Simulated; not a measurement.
# HoSi2Pt2, r2SCAN: a self-consistent calculation at fixed positions

Program: an electronic-structure code (development build), plane waves with its own PAW datasets. The cell is disordered. It was generated, and needn't be a real material.

## Input

Lengths are in Å, energies in eV and positions fractional. Keys for the starting density, mixing and convergence are left out.

```yaml
crystal:
  lattice:
    - [4.232936, -0.970742, -0.905289]
    - [-0.960868, 4.02047, 0.550408]
    - [0.261825, 0.204486, 5.419818]
  atoms:
    - { symbol: Ho, position: [0.477653, 0.922601, 0.543098] }
    - { symbol: Si, position: [0.468702, 0.007733, 0.032259] }
    - { symbol: Si, position: [0.148298, 0.220202, 0.751656] }
    - { symbol: Pt, position: [0.23615, 0.371974, 0.184077] }
    - { symbol: Pt, position: [0.871275, 0.568389, 0.833862] }
kpoints:
  mp_grid: { grid: [5, 5, 4], shift: [0.5, 0.0, 0.0] }
magnetization:
  spin_polarized: false
scf:
  occupations: { method: gaussian, width: 0.0174 }
  lower_state_search: standard
hamiltonian:
  pseudopotentials: { kind: paw }
  xc: r2scan
basis:
  ecutwfc: 500
```

## Result

- Free energy: -37681.2912 eV per cell, -7536.2582 eV per atom (its zero depends on the PAW datasets)
- Energy extrapolated to zero smearing: -37681.2887 eV per cell
- Valence electrons: 65
- k-points at the start of the run: 51
- Spin: not polarised

Electrons near each atom are the smooth valence density's integral over a sphere (radii in Å: Ho 1.40, Si 1.40, Pt 1.40). The spheres may overlap, only waves up to 11 Å⁻¹ are summed, and the values aren't ionic charges.

| Atom | Electrons |
|---|---|
| Ho 1 | 19.18 |
| Si 2 | 3.90 |
| Si 3 | 3.95 |
| Pt 4 | 17.22 |
| Pt 5 | 17.38 |

Long-wave Fourier components of the smooth valence density, as its integral over the cell times exp(-iG·r), in electrons:

| h k l | d, Å | Re | Im |
|---|---|---|---|
| 0 0 1 | 5.332 | -0.80 | 6.10 |
| 1 0 0 | 3.921 | -6.12 | -7.73 |
| 0 1 0 | 3.692 | -4.92 | 1.53 |
| 1 -1 0 | 3.600 | -10.1 | 2.96 |
| 1 0 -1 | 3.334 | 33.7 | -2.22 |
| 1 -1 -1 | 3.284 | -2.84 | 5.59 |
| 0 1 1 | 3.176 | -31.4 | -5.70 |
| 1 0 1 | 3.009 | 0.63 | 4.10 |
| 0 1 -1 | 2.912 | -6.60 | -8.47 |
| 1 -1 1 | 2.753 | 25.2 | -17.3 |
| 0 0 2 | 2.666 | -0.88 | -5.53 |
| 1 -1 -2 | 2.366 | -25.3 | 3.58 |
| 1 0 -2 | 2.324 | -1.18 | -8.71 |
| 0 1 2 | 2.263 | 11.1 | -0.43 |

This state isn't known to be the ground state.
